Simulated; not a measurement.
# Na2Fe2F6, a composed functional: a self-consistent calculation at fixed positions

Program: an electronic-structure code (development build), plane waves with its own PAW datasets. The cell matches entry 4341415 of the Crystallography Open Database, at 1.005 times its volume per atom.

## Input

Lengths are in Å, energies in eV and positions fractional. Keys for the starting density, mixing and convergence are left out.

```yaml
crystal:
  lattice:
    - [3.142762, 0.0, 0.0]
    - [1.571381, -5.112519, 0.0]
    - [0.0, 0.0, -7.470688]
  atoms:
    - { symbol: Na, position: [0.7457, 0.5086, 0.75] }
    - { symbol: Na, position: [0.2543, 0.4914, 0.25] }
    - { symbol: Fe, position: [0.0, 0.0, 0.0] }
    - { symbol: Fe, position: [0.0, 0.0, 0.5] }
    - { symbol: F, position: [0.0842, 0.8316, 0.75] }
    - { symbol: F, position: [0.9158, 0.1684, 0.25] }
    - { symbol: F, position: [0.6278, 0.7444, 0.0563] }
    - { symbol: F, position: [0.3722, 0.2556, 0.5563] }
    - { symbol: F, position: [0.3722, 0.2556, 0.9437] }
    - { symbol: F, position: [0.6278, 0.7444, 0.4437] }
kpoints:
  mp_grid: { grid: [4, 2, 2], shift: [0, 0, 0] }
magnetization:
  spin_polarized: false
scf:
  occupations: { method: fermi_dirac, width: 0.1245 }
hamiltonian:
  pseudopotentials: { kind: paw }
  xc: { exchange: pbesol, correlation: pbesol, exx: { coeff: 0.285 } }
basis:
  ecutwfc: 420
```

## Result

The hybrid ran on the mesh above. Its free energy and density were then corrected to a 6×4×3 mesh, by adding the change that a PBEsol run showed between the two meshes.

- Free energy: -16697.9434 eV per cell, -1669.7943 eV per atom (its zero depends on the PAW datasets)
- Valence electrons: 92
- k-points at the start of the run: 12
- Spin: not polarised

Electrons near each atom are the smooth valence density's integral over a sphere (radii in Å: Na 1.40, Fe 1.40, F 0.96). The spheres may overlap, only waves up to 11 Å⁻¹ are summed, and the values aren't ionic charges.

| Atom | Electrons |
|---|---|
| Na 1 | 8.30 |
| Na 2 | 8.30 |
| Fe 3 | 15.47 |
| Fe 4 | 15.47 |
| F 5 | 6.75 |
| F 6 | 6.75 |
| F 7 | 6.73 |
| F 8 | 6.73 |
| F 9 | 6.73 |
| F 10 | 6.73 |

Long-wave Fourier components of the smooth valence density, as its integral over the cell times exp(-iG·r), in electrons:

| h k l | d, Å | Re | Im |
|---|---|---|---|
| 0 1 0 | 5.112 | 17.5 | 0.00 |
| 0 1 1 | 4.219 | -3.09 | 0.00 |
| 0 1 -1 | 4.219 | 3.09 | 0.00 |
| 0 0 2 | 3.735 | 16.9 | 0.00 |
| 0 1 2 | 3.016 | 30.0 | 0.00 |
| 0 1 -2 | 3.016 | 30.0 | 0.00 |
| 1 0 0 | 3.004 | 16.4 | 0.00 |
| 1 1 0 | 3.004 | 16.4 | 0.00 |
| 1 0 1 | 2.787 | -2.31 | 0.00 |
| 1 0 -1 | 2.787 | 2.31 | 0.00 |
| 1 1 1 | 2.787 | 2.31 | 0.00 |
| 1 1 -1 | 2.787 | -2.31 | 0.00 |
| 0 2 0 | 2.556 | 7.85 | 0.00 |
| 0 2 1 | 2.419 | -7.28 | 0.00 |

This state isn't known to be the ground state.
